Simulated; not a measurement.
# F3NCl4Sn4, PBE: a self-consistent calculation at fixed positions

Program: an electronic-structure code (development build), plane waves with its own PAW datasets. The cell is a crystal's, with a point defect. It was generated, and needn't be a real material.

## Input

Lengths are in Å, energies in eV and positions fractional. Keys for the starting density, mixing and convergence are left out.

```yaml
crystal:
  lattice:
    - [6.270511, 0.037691, 0.084401]
    - [0.026856, 4.330356, -0.087929]
    - [0.139648, -0.20418, 9.889539]
  atoms:
    - { symbol: F, position: [0.399664, 0.298777, 0.526362] }
    - { symbol: F, position: [0.06956, 0.74092, 0.015021] }
    - { symbol: "N", position: [0.896426, 0.26134, 0.960316] }
    - { symbol: F, position: [0.58457, 0.794233, 0.484505] }
    - { symbol: Cl, position: [0.417999, 0.269465, 0.882562] }
    - { symbol: Cl, position: [0.113398, 0.723139, 0.359737] }
    - { symbol: Cl, position: [0.921108, 0.246008, 0.614363] }
    - { symbol: Cl, position: [0.588803, 0.755945, 0.150745] }
    - { symbol: Sn, position: [0.200834, 0.219486, 0.095721] }
    - { symbol: Sn, position: [0.28036, 0.765289, 0.597177] }
    - { symbol: Sn, position: [0.721347, 0.253356, 0.425306] }
    - { symbol: Sn, position: [0.776367, 0.76895, 0.916174] }
kpoints:
  mp_grid: { grid: [3, 4, 2], shift: [0.5, 0.0, 0.0] }
magnetization:
  spin_polarized: false
scf:
  occupations: { method: fermi_dirac }
  lower_state_search: "off"
hamiltonian:
  pseudopotentials: { kind: paw }
  xc: pbe
total_charge: 1
basis:
  ecutwfc: 420
```

## Result

- Free energy: -31232.3903 eV per cell, -2602.6992 eV per atom (its zero depends on the PAW datasets)
- Energy extrapolated to zero smearing: -31232.2901 eV per cell
- Valence electrons: 109
- k-points at the start of the run: 14
- Spin: not polarised

Electrons near each atom are the smooth valence density's integral over a sphere (radii in Å: F 0.96, N 1.02, Cl 1.28, Sn 1.40). The spheres may overlap, only waves up to 11 Å⁻¹ are summed, and the values aren't ionic charges.

| Atom | Electrons |
|---|---|
| F 1 | 6.69 |
| F 2 | 6.70 |
| N 3 | 4.42 |
| F 4 | 6.69 |
| Cl 5 | 6.16 |
| Cl 6 | 6.15 |
| Cl 7 | 6.27 |
| Cl 8 | 6.11 |
| Sn 9 | 11.90 |
| Sn 10 | 11.97 |
| Sn 11 | 12.07 |
| Sn 12 | 11.98 |

Long-wave Fourier components of the smooth valence density, as its integral over the cell times exp(-iG·r), in electrons:

| h k l | d, Å | Re | Im |
|---|---|---|---|
| 0 0 1 | 9.880 | -2.81 | 0.03 |
| 1 0 0 | 6.268 | -0.71 | -1.05 |
| 1 0 1 | 5.361 | 14.6 | -0.40 |
| 1 0 -1 | 5.227 | 15.5 | 1.09 |
| 0 0 2 | 4.940 | 40.4 | -1.84 |
| 0 1 0 | 4.327 | 1.96 | 2.04 |
| 0 1 -1 | 4.025 | 5.08 | 3.28 |
| 1 0 2 | 3.934 | -27.7 | 2.13 |
| 0 1 1 | 3.905 | -1.97 | 2.97 |
| 1 0 -2 | 3.828 | 26.1 | 3.68 |
| 1 1 0 | 3.583 | -0.43 | 1.23 |
| 1 -1 0 | 3.540 | 0.37 | 0.86 |
| 1 1 -1 | 3.388 | -21.9 | -0.35 |
| 1 -1 1 | 3.386 | 25.2 | -4.86 |

This state isn't known to be the ground state.
